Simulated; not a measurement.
# HSiGaCa, r2SCAN with spin-orbit coupling: a self-consistent calculation at fixed positions

Program: an electronic-structure code (development build), plane waves with its own PAW datasets. The cell matches entry 4124017 of the Crystallography Open Database, at 0.974 times its volume per atom.

## Input

Lengths are in Å, energies in eV and positions fractional. Keys for the starting density, mixing and convergence are left out.

```yaml
crystal:
  lattice:
    - [4.05564, 0.0, 0.0]
    - [-2.02782, 3.512291, 0.0]
    - [0.0, 0.0, 4.721518]
  atoms:
    - { symbol: H, position: [0.6667, 0.3333, 0.925] }
    - { symbol: Si, position: [0.3333, 0.6667, 0.4337] }
    - { symbol: Ga, position: [0.6667, 0.3333, 0.5568] }
    - { symbol: Ca, position: [0.0, 0.0, 0.0] }
kpoints:
  mp_grid: { grid: [5, 5, 4], shift: [0.0, 0.0, 0.0] }
magnetization:
  noncollinear: true
  spin_orbit: true
scf:
  occupations: { method: fermi_dirac, width: 0.0425 }
hamiltonian:
  pseudopotentials: { kind: paw_fr }
  xc: r2scan
basis:
  ecutwfc: 500
```

## Result

- Free energy: -6265.5153 eV per cell, -1566.3788 eV per atom (its zero depends on the PAW datasets)
- Energy extrapolated to zero smearing: -6265.5153 eV per cell
- Valence electrons: 28
- k-points at the start of the run: 33
- Spin: spinor wavefunctions, with every site's spin moment under 0.01 μB

Electrons near each atom are the smooth valence density's integral over a sphere (radii in Å: H 0.66, Si 1.40, Ga 1.40, Ca 1.40). The spheres may overlap, only waves up to 11 Å⁻¹ are summed, and the values aren't ionic charges.

| Atom | Electrons |
|---|---|
| H 1 | 0.69 |
| Si 2 | 3.43 |
| Ga 3 | 12.36 |
| Ca 4 | 8.43 |

Long-wave Fourier components of the smooth valence density, as its integral over the cell times exp(-iG·r), in electrons:

| h k l | d, Å | Re | Im |
|---|---|---|---|
| 0 0 1 | 4.721 | -4.26 | 3.21 |
| 0 1 0 | 3.512 | 0.09 | -7.77 |
| 1 0 0 | 3.512 | 0.09 | 7.77 |
| 1 -1 0 | 3.512 | 0.09 | -7.76 |
| 0 1 1 | 2.818 | 12.8 | 4.40 |
| 0 1 -1 | 2.818 | 6.23 | 7.39 |
| 1 0 1 | 2.818 | 6.23 | -7.39 |
| 1 0 -1 | 2.818 | 12.8 | -4.40 |
| 1 -1 1 | 2.818 | 12.8 | 4.40 |
| 1 -1 -1 | 2.818 | 6.23 | 7.39 |
| 0 0 2 | 2.361 | 11.0 | -4.43 |
| 1 1 0 | 2.028 | 11.1 | 0.00 |
| 1 -2 0 | 2.028 | 11.1 | 0.00 |
| 2 -1 0 | 2.028 | 11.1 | 0.00 |

This state isn't known to be the ground state.
